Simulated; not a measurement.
# PdI2Cs2Br4, PBE: a self-consistent calculation at fixed positions

Program: an electronic-structure code (development build), plane waves with its own PAW datasets. The cell is a slab in vacuum. It was generated, and needn't be a real material.

## Input

Lengths are in Å, energies in eV and positions fractional. Keys for the starting density, mixing and convergence are left out.

```yaml
crystal:
  lattice:
    - [7.162473, 0.0, 0.0]
    - [-2.89936, 7.080669, 0.0]
    - [0.0, 0.0, 16.120602]
  atoms:
    - { symbol: Pd, position: [0.597529, 0.450488, 0.355326] }
    - { symbol: I, position: [0.257172, 0.749209, 0.090882] }
    - { symbol: I, position: [0.37229, 0.586717, 0.18676] }
    - { symbol: Cs, position: [0.941864, 0.088139, 0.254327] }
    - { symbol: Cs, position: [0.686195, 0.342004, 0.051259] }
    - { symbol: Br, position: [0.169384, 0.22996, 0.05235] }
    - { symbol: Br, position: [0.722879, 0.848311, 0.025853] }
    - { symbol: Br, position: [0.508731, 0.123171, 0.255261] }
    - { symbol: Br, position: [0.931465, 0.565865, 0.260492] }
kpoints:
  mp_grid: { grid: [3, 3, 1], shift: [0.5, 0.0, 0.0] }
magnetization:
  spin_polarized: false
scf:
  occupations: { method: fermi_dirac }
  lower_state_search: "off"
hamiltonian:
  pseudopotentials: { kind: paw }
  xc: pbe
basis:
  ecutwfc: 420
```

## Result

- Free energy: -44475.6667 eV per cell, -4941.7407 eV per atom (its zero depends on the PAW datasets)
- Energy extrapolated to zero smearing: -44475.5155 eV per cell
- Valence electrons: 98
- k-points at the start of the run: 5
- Spin: not polarised

Electrons near each atom are the smooth valence density's integral over a sphere (radii in Å: Pd 1.40, I 1.40, Cs 1.40, Br 1.40). The spheres may overlap, only waves up to 11 Å⁻¹ are summed, and the values aren't ionic charges.

| Atom | Electrons |
|---|---|
| Pd 1 | 16.90 |
| I 2 | 15.25 |
| I 3 | 15.26 |
| Cs 4 | 6.69 |
| Cs 5 | 6.68 |
| Br 6 | 5.99 |
| Br 7 | 5.95 |
| Br 8 | 6.02 |
| Br 9 | 6.00 |

Long-wave Fourier components of the smooth valence density, as its integral over the cell times exp(-iG·r), in electrons:

| h k l | d, Å | Re | Im |
|---|---|---|---|
| 0 0 1 | 16.121 | 30.1 | -66.5 |
| 0 0 2 | 8.060 | -11.7 | -17.7 |
| 0 1 0 | 7.081 | -23.4 | 5.49 |
| 1 0 0 | 6.628 | -19.3 | -4.09 |
| 0 1 1 | 6.483 | 8.07 | 32.1 |
| 0 1 -1 | 6.483 | 2.18 | -7.33 |
| 1 -1 0 | 6.136 | -0.14 | 0.17 |
| 1 0 1 | 6.130 | -1.56 | -1.13 |
| 1 0 -1 | 6.130 | 6.53 | -30.2 |
| 1 -1 1 | 5.735 | -10.5 | 15.4 |
| 1 -1 -1 | 5.735 | -10.7 | 14.8 |
| 0 0 3 | 5.373 | 12.5 | -10.2 |
| 0 1 2 | 5.320 | 26.3 | -2.60 |
| 0 1 -2 | 5.320 | -8.91 | 7.71 |

This state isn't known to be the ground state.
